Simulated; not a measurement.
# F3K3CaLi2Se2, PBE: a self-consistent calculation at fixed positions

Program: an electronic-structure code (development build), plane waves with its own PAW datasets. The cell is a stack of two films. It was generated, and needn't be a real material.

## Input

Lengths are in Å, energies in eV and positions fractional. Keys for the starting density, mixing and convergence are left out.

```yaml
crystal:
  lattice:
    - [4.568786, 0.052571, -0.024997]
    - [0.052571, 4.467338, 0.012797]
    - [-0.070953, 0.036324, 12.806884]
  atoms:
    - { symbol: F, position: [0.764546, 0.243136, 0.083054] }
    - { symbol: F, position: [0.737713, 0.741661, 0.24957] }
    - { symbol: F, position: [0.292551, 0.711228, 0.094934] }
    - { symbol: K, position: [0.210129, 0.269008, 0.256681] }
    - { symbol: Ca, position: [0.714151, 0.742661, 0.085108] }
    - { symbol: Li, position: [0.345813, 0.887635, 0.420825] }
    - { symbol: Li, position: [0.865597, 0.395144, 0.411244] }
    - { symbol: K, position: [0.858217, 0.903063, 0.795111] }
    - { symbol: K, position: [0.323973, 0.410004, 0.626958] }
    - { symbol: Se, position: [0.87969, 0.918492, 0.548582] }
    - { symbol: Se, position: [0.380341, 0.357019, 0.889432] }
kpoints:
  mp_grid: { grid: [4, 4, 2], shift: [0.5, 0.5, 0.0] }
magnetization:
  spin_polarized: false
scf:
  occupations: { method: gaussian, width: 0.1703 }
  lower_state_search: "off"
hamiltonian:
  pseudopotentials: { kind: paw }
  xc: pbe
basis:
  ecutwfc: 420
```

## Result

- Free energy: -20212.6257 eV per cell, -1837.5114 eV per atom (its zero depends on the PAW datasets)
- Energy extrapolated to zero smearing: -20212.5563 eV per cell
- Valence electrons: 96
- k-points at the start of the run: 16
- Spin: not polarised

Electrons near each atom are the smooth valence density's integral over a sphere (radii in Å: F 0.96, K 1.40, Ca 1.40, Li 1.40, Se 1.40). The spheres may overlap, only waves up to 11 Å⁻¹ are summed, and the values aren't ionic charges.

| Atom | Electrons |
|---|---|
| F 1 | 6.70 |
| F 2 | 6.67 |
| F 3 | 6.73 |
| K 4 | 7.82 |
| Ca 5 | 8.86 |
| Li 6 | 2.46 |
| Li 7 | 2.46 |
| K 8 | 7.86 |
| K 9 | 7.87 |
| Se 10 | 14.97 |
| Se 11 | 14.79 |

Long-wave Fourier components of the smooth valence density, as its integral over the cell times exp(-iG·r), in electrons:

| h k l | d, Å | Re | Im |
|---|---|---|---|
| 0 0 1 | 12.806 | 8.37 | -1.43 |
| 0 0 2 | 6.403 | 6.36 | -12.1 |
| 1 0 0 | 4.568 | -0.24 | 6.42 |
| 0 1 0 | 4.466 | 0.32 | 3.32 |
| 1 0 -1 | 4.317 | -21.7 | -1.92 |
| 1 0 1 | 4.287 | -10.0 | -4.53 |
| 0 0 3 | 4.269 | -15.8 | 10.5 |
| 0 1 1 | 4.225 | -5.66 | -3.27 |
| 0 1 -1 | 4.210 | -20.7 | -6.19 |
| 1 0 -2 | 3.738 | -10.7 | 11.7 |
| 1 0 2 | 3.699 | 12.0 | -1.72 |
| 0 1 2 | 3.673 | 18.5 | -2.35 |
| 0 1 -2 | 3.653 | -10.3 | 7.44 |
| 1 1 0 | 3.231 | -2.82 | 25.8 |

This state isn't known to be the ground state.
